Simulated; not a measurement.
# H4PtNa2NBiCa3, a composed functional: a self-consistent calculation at fixed positions

Program: an electronic-structure code (development build), plane waves with its own PAW datasets. The cell is a stack of two films. It was generated, and needn't be a real material.

## Input

Lengths are in Å, energies in eV and positions fractional. Keys for the starting density, mixing and convergence are left out.

```yaml
crystal:
  lattice:
    - [4.867775, -0.00986, -0.024929]
    - [-0.216176, -4.844921, -0.034684]
    - [-0.044774, 0.064513, 8.889417]
  atoms:
    - { symbol: H, position: [0.60064, 0.800945, 0.091173] }
    - { symbol: H, position: [0.883388, 0.513323, 0.334184] }
    - { symbol: H, position: [0.101244, 0.30515, 0.15209] }
    - { symbol: H, position: [0.314284, 0.091487, 0.331794] }
    - { symbol: Pt, position: [0.103486, 0.31943, 0.336131] }
    - { symbol: Na, position: [0.616758, 0.304771, 0.126802] }
    - { symbol: Na, position: [0.106489, 0.808204, 0.121987] }
    - { symbol: "N", position: [0.632004, 0.640116, 0.59308] }
    - { symbol: Bi, position: [0.150358, 0.138119, 0.85195] }
    - { symbol: Ca, position: [0.141657, 0.638833, 0.58976] }
    - { symbol: Ca, position: [0.633024, 0.632724, 0.853445] }
    - { symbol: Ca, position: [0.642885, 0.128407, 0.594689] }
kpoints:
  mp_grid: { grid: [4, 4, 2], shift: [0.0, 0.0, 0.5] }
magnetization:
  spin_polarized: false
scf:
  occupations: { method: fermi_dirac }
  lower_state_search: "off"
hamiltonian:
  pseudopotentials: { kind: paw }
  xc: { exchange: slater, correlation: pbe }
basis:
  ecutwfc: 420
```

## Result

- Free energy: -32736.4749 eV per cell, -2728.0396 eV per atom (its zero depends on the PAW datasets)
- Energy extrapolated to zero smearing: -32736.4393 eV per cell
- Valence electrons: 90
- k-points at the start of the run: 16
- Spin: not polarised

Electrons near each atom are the smooth valence density's integral over a sphere (radii in Å: H 0.66, Pt 1.40, Na 1.40, N 1.02, Bi 1.40, Ca 1.40). The spheres may overlap, only waves up to 11 Å⁻¹ are summed, and the values aren't ionic charges.

| Atom | Electrons |
|---|---|
| H 1 | 0.56 |
| H 2 | 0.81 |
| H 3 | 0.63 |
| H 4 | 0.73 |
| Pt 5 | 17.48 |
| Na 6 | 8.33 |
| Na 7 | 8.36 |
| N 8 | 4.60 |
| Bi 9 | 12.94 |
| Ca 10 | 8.61 |
| Ca 11 | 8.58 |
| Ca 12 | 8.53 |

Long-wave Fourier components of the smooth valence density, as its integral over the cell times exp(-iG·r), in electrons:

| h k l | d, Å | Re | Im |
|---|---|---|---|
| 0 0 1 | 8.888 | -1.81 | 1.48 |
| 1 0 0 | 4.863 | 10.8 | -8.93 |
| 0 1 0 | 4.845 | -6.42 | -12.9 |
| 0 0 2 | 4.444 | -4.98 | -2.61 |
| 1 0 -1 | 4.286 | 3.79 | 10.6 |
| 0 1 -1 | 4.280 | 17.8 | -3.43 |
| 1 0 1 | 4.247 | -8.84 | -10.3 |
| 0 1 1 | 4.228 | -4.17 | 7.85 |
| 1 -1 0 | 3.508 | 4.73 | -0.85 |
| 1 1 0 | 3.361 | -2.17 | -6.79 |
| 0 1 -2 | 3.299 | -13.4 | 9.62 |
| 1 0 -2 | 3.298 | -17.8 | -6.53 |
| 1 -1 1 | 3.266 | 12.2 | -6.08 |
| 1 0 2 | 3.263 | 6.09 | 16.6 |

This state isn't known to be the ground state.
